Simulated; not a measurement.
# Tm4Pb2Pd4, RPBE: a self-consistent calculation at fixed positions

Program: an electronic-structure code (development build), plane waves with its own PAW datasets. The cell is strained, with displaced atoms. It was generated, and needn't be a real material.

## Input

Lengths are in Å, energies in eV and positions fractional. Keys for the starting density, mixing and convergence are left out.

```yaml
crystal:
  lattice:
    - [7.8112, -0.001422, 0.00855]
    - [-0.001422, 7.793748, -0.015583]
    - [0.003985, -0.007263, 3.642779]
  atoms:
    - { symbol: Tm, position: [0.171271, 0.676163, 0.506129] }
    - { symbol: Tm, position: [0.320938, 0.191295, 0.493001] }
    - { symbol: Tm, position: [0.824256, 0.311306, 0.467946] }
    - { symbol: Tm, position: [0.684628, 0.822006, 0.505266] }
    - { symbol: Pb, position: [0.980526, 0.991338, 0.994706] }
    - { symbol: Pb, position: [0.503629, 0.497355, 0.000881] }
    - { symbol: Pd, position: [0.365031, 0.874489, 0.99758] }
    - { symbol: Pd, position: [0.133257, 0.365522, 0.005158] }
    - { symbol: Pd, position: [0.622904, 0.13775, 0.986493] }
    - { symbol: Pd, position: [0.879163, 0.621799, 0.993267] }
kpoints:
  mp_grid: { grid: [3, 3, 5], shift: [0.5, 0.5, 0.5] }
magnetization:
  spin_polarized: false
scf:
  occupations: { method: fermi_dirac }
  lower_state_search: "off"
hamiltonian:
  pseudopotentials: { kind: paw }
  xc: rpbe
basis:
  ecutwfc: 420
```

## Result

- Free energy: -103465.5021 eV per cell, -10346.5502 eV per atom (its zero depends on the PAW datasets)
- Energy extrapolated to zero smearing: -103464.7087 eV per cell
- Valence electrons: 192
- k-points at the start of the run: 23
- Spin: not polarised

Electrons near each atom are the smooth valence density's integral over a sphere (radii in Å: Tm 1.40, Pb 1.40, Pd 1.40). The spheres may overlap, only waves up to 11 Å⁻¹ are summed, and the values aren't ionic charges.

| Atom | Electrons |
|---|---|
| Tm 1 | 20.92 |
| Tm 2 | 20.95 |
| Tm 3 | 20.93 |
| Tm 4 | 20.90 |
| Pb 5 | 12.11 |
| Pb 6 | 12.06 |
| Pd 7 | 17.31 |
| Pd 8 | 17.40 |
| Pd 9 | 17.39 |
| Pd 10 | 17.35 |

Long-wave Fourier components of the smooth valence density, as its integral over the cell times exp(-iG·r), in electrons:

| h k l | d, Å | Re | Im |
|---|---|---|---|
| 1 0 0 | 7.811 | 2.21 | 0.61 |
| 0 1 0 | 7.794 | -1.10 | -2.74 |
| 1 -1 0 | 5.518 | -20.9 | -0.49 |
| 1 1 0 | 5.516 | -22.1 | 5.60 |
| 2 0 0 | 3.906 | -27.5 | 2.08 |
| 0 2 0 | 3.897 | -32.6 | 1.61 |
| 0 0 1 | 3.643 | 1.98 | -1.29 |
| 2 -1 0 | 3.492 | -13.0 | 1.97 |
| 2 1 0 | 3.491 | 9.51 | 3.92 |
| 1 -2 0 | 3.487 | 8.23 | 2.26 |
| 1 2 0 | 3.486 | -8.10 | 0.06 |
| 0 1 -1 | 3.305 | 4.73 | -2.19 |
| 1 0 1 | 3.304 | -0.18 | -1.92 |
| 1 0 -1 | 3.299 | -2.32 | 1.19 |

This state isn't known to be the ground state.
